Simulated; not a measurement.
# Zr2Ta2N2, r2SCAN: a self-consistent calculation at fixed positions

Program: an electronic-structure code (development build), plane waves with its own PAW datasets. The cell is a known structure type with other elements put in, at an estimated volume. It was generated, and needn't be a real material.

## Input

Lengths are in Å, energies in eV and positions fractional. Keys for the starting density, mixing and convergence are left out.

```yaml
crystal:
  lattice:
    - [3.119044, 0.0, 0.0]
    - [0.0, 3.119044, 0.0]
    - [0.0, 0.0, 7.896314]
  atoms:
    - { symbol: Zr, position: [0.0, 0.5, 0.9] }
    - { symbol: Zr, position: [0.5, 0.0, 0.1] }
    - { symbol: Ta, position: [0.0, 0.5, 0.335] }
    - { symbol: Ta, position: [0.5, 0.0, 0.665] }
    - { symbol: "N", position: [0.0, 0.5, 0.617] }
    - { symbol: "N", position: [0.5, 0.0, 0.383] }
kpoints:
  mp_grid: { grid: [6, 6, 3], shift: [0.5, 0.5, 0.5] }
magnetization:
  spin_polarized: false
scf:
  occupations: { method: fermi_dirac, width: 0.0416 }
  lower_state_search: "off"
hamiltonian:
  pseudopotentials: { kind: paw }
  xc: r2scan
basis:
  ecutwfc: 500
```

## Result

- Free energy: -29051.4801 eV per cell, -4841.9134 eV per atom (its zero depends on the PAW datasets)
- Energy extrapolated to zero smearing: -29051.4725 eV per cell
- Valence electrons: 60
- k-points at the start of the run: 12
- Spin: not polarised

Electrons near each atom are the smooth valence density's integral over a sphere (radii in Å: Zr 1.40, Ta 1.40, N 1.02). The spheres may overlap, only waves up to 11 Å⁻¹ are summed, and the values aren't ionic charges.

| Atom | Electrons |
|---|---|
| Zr 1 | 10.78 |
| Zr 2 | 10.78 |
| Ta 3 | 11.47 |
| Ta 4 | 11.47 |
| N 5 | 5.09 |
| N 6 | 5.09 |

Long-wave Fourier components of the smooth valence density, as its integral over the cell times exp(-iG·r), in electrons:

| h k l | d, Å | Re | Im |
|---|---|---|---|
| 0 0 1 | 7.896 | -1.41 | 0.00 |
| 0 0 2 | 3.948 | -2.70 | 0.00 |
| 0 1 1 | 2.901 | 0.00 | -0.29 |
| 0 1 -1 | 2.901 | 0.00 | 0.29 |
| 1 0 1 | 2.901 | 0.00 | 0.29 |
| 1 0 -1 | 2.901 | 0.00 | -0.29 |
| 0 0 3 | 2.632 | 11.0 | 0.00 |
| 0 1 2 | 2.447 | 0.00 | -11.6 |
| 0 1 -2 | 2.447 | 0.00 | 11.6 |
| 1 0 2 | 2.447 | 0.00 | 11.6 |
| 1 0 -2 | 2.447 | 0.00 | -11.6 |
| 1 1 0 | 2.205 | -20.9 | 0.00 |
| 1 -1 0 | 2.205 | -20.9 | 0.00 |
| 1 1 1 | 2.124 | 1.77 | 0.00 |

This state isn't known to be the ground state.
